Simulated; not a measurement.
# AuDy, PBE: a self-consistent calculation at fixed positions

Program: an electronic-structure code (development build), plane waves with its own PAW datasets. The cell is a crystal's, with a point defect. It was generated, and needn't be a real material.

## Input

Lengths are in Å, energies in eV and positions fractional. Keys for the starting density, mixing and convergence are left out.

```yaml
crystal:
  lattice:
    - [3.505598, -0.033138, 0.026398]
    - [-0.033138, 3.508252, 0.024156]
    - [0.026398, 0.024156, 3.47877]
  atoms:
    - { symbol: Au, position: [0.013689, 0.981068, 0.018446] }
    - { symbol: Dy, position: [0.513399, 0.48695, 0.507566] }
kpoints:
  mp_grid: { grid: [5, 5, 5], shift: [0.0, 0.0, 0.5] }
magnetization:
  spin_polarized: false
scf:
  occupations: { method: fermi_dirac }
  lower_state_search: "off"
hamiltonian:
  pseudopotentials: { kind: paw }
  xc: pbe
basis:
  ecutwfc: 420
```

## Result

- Free energy: -23752.7798 eV per cell, -11876.3899 eV per atom (its zero depends on the PAW datasets)
- Energy extrapolated to zero smearing: -23752.4015 eV per cell
- Valence electrons: 39
- k-points at the start of the run: 63
- Spin: not polarised

Electrons near each atom are the smooth valence density's integral over a sphere (radii in Å: Au 1.40, Dy 1.40). The spheres may overlap, only waves up to 11 Å⁻¹ are summed, and the values aren't ionic charges.

| Atom | Electrons |
|---|---|
| Au 1 | 17.95 |
| Dy 2 | 18.00 |

Long-wave Fourier components of the smooth valence density, as its integral over the cell times exp(-iG·r), in electrons:

| h k l | d, Å | Re | Im |
|---|---|---|---|
| 0 1 0 | 3.507 | -0.81 | 0.43 |
| 1 0 0 | 3.505 | -0.76 | 0.04 |
| 0 0 1 | 3.478 | -0.83 | -0.87 |
| 1 -1 0 | 2.503 | 20.3 | -3.79 |
| 1 0 1 | 2.488 | 20.3 | -3.37 |
| 0 1 1 | 2.487 | 20.5 | 0.41 |
| 1 1 0 | 2.456 | 20.3 | 0.29 |
| 0 1 -1 | 2.453 | 19.9 | 3.60 |
| 1 0 -1 | 2.450 | 20.2 | -0.11 |
| 1 -1 1 | 2.033 | -1.93 | -0.36 |
| 1 -1 -1 | 2.031 | -1.73 | 0.42 |
| 1 1 1 | 2.026 | -1.78 | -0.15 |
| 1 1 -1 | 1.987 | -1.86 | 0.63 |
| 0 2 0 | 1.754 | 12.4 | 2.47 |

This state isn't known to be the ground state.
